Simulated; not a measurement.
# F6KRb2Bi, PBE: a self-consistent calculation at fixed positions

Program: an electronic-structure code (development build), plane waves with its own PAW datasets. The cell is strained, with displaced atoms. It was generated, and needn't be a real material.

## Input

Lengths are in Å, energies in eV and positions fractional. Keys for the starting density, mixing and convergence are left out.

```yaml
crystal:
  lattice:
    - [0.000999, 4.555153, 4.541837]
    - [4.544088, 0.010067, 4.532768]
    - [4.561872, 4.56387, -0.007718]
  atoms:
    - { symbol: F, position: [0.767735, 0.262695, 0.220927] }
    - { symbol: F, position: [0.234044, 0.762371, 0.244584] }
    - { symbol: F, position: [0.244058, 0.764066, 0.755753] }
    - { symbol: F, position: [0.762119, 0.23379, 0.770373] }
    - { symbol: F, position: [0.24081, 0.234204, 0.751987] }
    - { symbol: F, position: [0.757834, 0.772248, 0.231418] }
    - { symbol: K, position: [0.489864, 0.496785, 0.511155] }
    - { symbol: Rb, position: [0.247713, 0.246713, 0.247022] }
    - { symbol: Rb, position: [0.747229, 0.75169, 0.738552] }
    - { symbol: Bi, position: [0.004771, 0.014549, 0.985742] }
kpoints:
  mp_grid: { grid: [4, 4, 4], shift: [0.5, 0.0, 0.5] }
magnetization:
  spin_polarized: false
scf:
  occupations: { method: fermi_dirac }
  lower_state_search: "off"
hamiltonian:
  pseudopotentials: { kind: paw }
  xc: pbe
basis:
  ecutwfc: 420
```

## Result

- Free energy: -25327.8068 eV per cell, -2532.7807 eV per atom (its zero depends on the PAW datasets)
- Energy extrapolated to zero smearing: -25327.8068 eV per cell
- Valence electrons: 84
- k-points at the start of the run: 32
- Spin: not polarised

Electrons near each atom are the smooth valence density's integral over a sphere (radii in Å: F 0.96, K 1.40, Rb 1.40, Bi 1.40). The spheres may overlap, only waves up to 11 Å⁻¹ are summed, and the values aren't ionic charges.

| Atom | Electrons |
|---|---|
| F 1 | 6.71 |
| F 2 | 6.71 |
| F 3 | 6.72 |
| F 4 | 6.74 |
| F 5 | 6.75 |
| F 6 | 6.70 |
| K 7 | 8.05 |
| Rb 8 | 7.44 |
| Rb 9 | 7.44 |
| Bi 10 | 12.94 |

Long-wave Fourier components of the smooth valence density, as its integral over the cell times exp(-iG·r), in electrons:

| h k l | d, Å | Re | Im |
|---|---|---|---|
| 0 0 1 | 5.266 | 7.34 | 1.51 |
| 1 1 1 | 5.254 | 7.50 | -0.45 |
| 1 0 0 | 5.253 | 7.19 | -0.80 |
| 0 1 0 | 5.239 | 7.32 | -1.12 |
| 1 0 1 | 4.554 | 18.4 | 1.47 |
| 0 1 1 | 4.552 | 18.2 | -0.88 |
| 1 1 0 | 4.541 | 18.2 | -2.02 |
| 1 1 2 | 3.226 | 11.6 | 2.69 |
| 1 0 -1 | 3.221 | 11.7 | 1.95 |
| 2 1 1 | 3.216 | 11.6 | -0.68 |
| 0 1 -1 | 3.215 | 11.5 | -3.00 |
| 1 -1 0 | 3.213 | 11.6 | 0.57 |
| 1 2 1 | 3.209 | 11.7 | 1.02 |
| 0 1 2 | 2.751 | 1.31 | 1.01 |

This state isn't known to be the ground state.
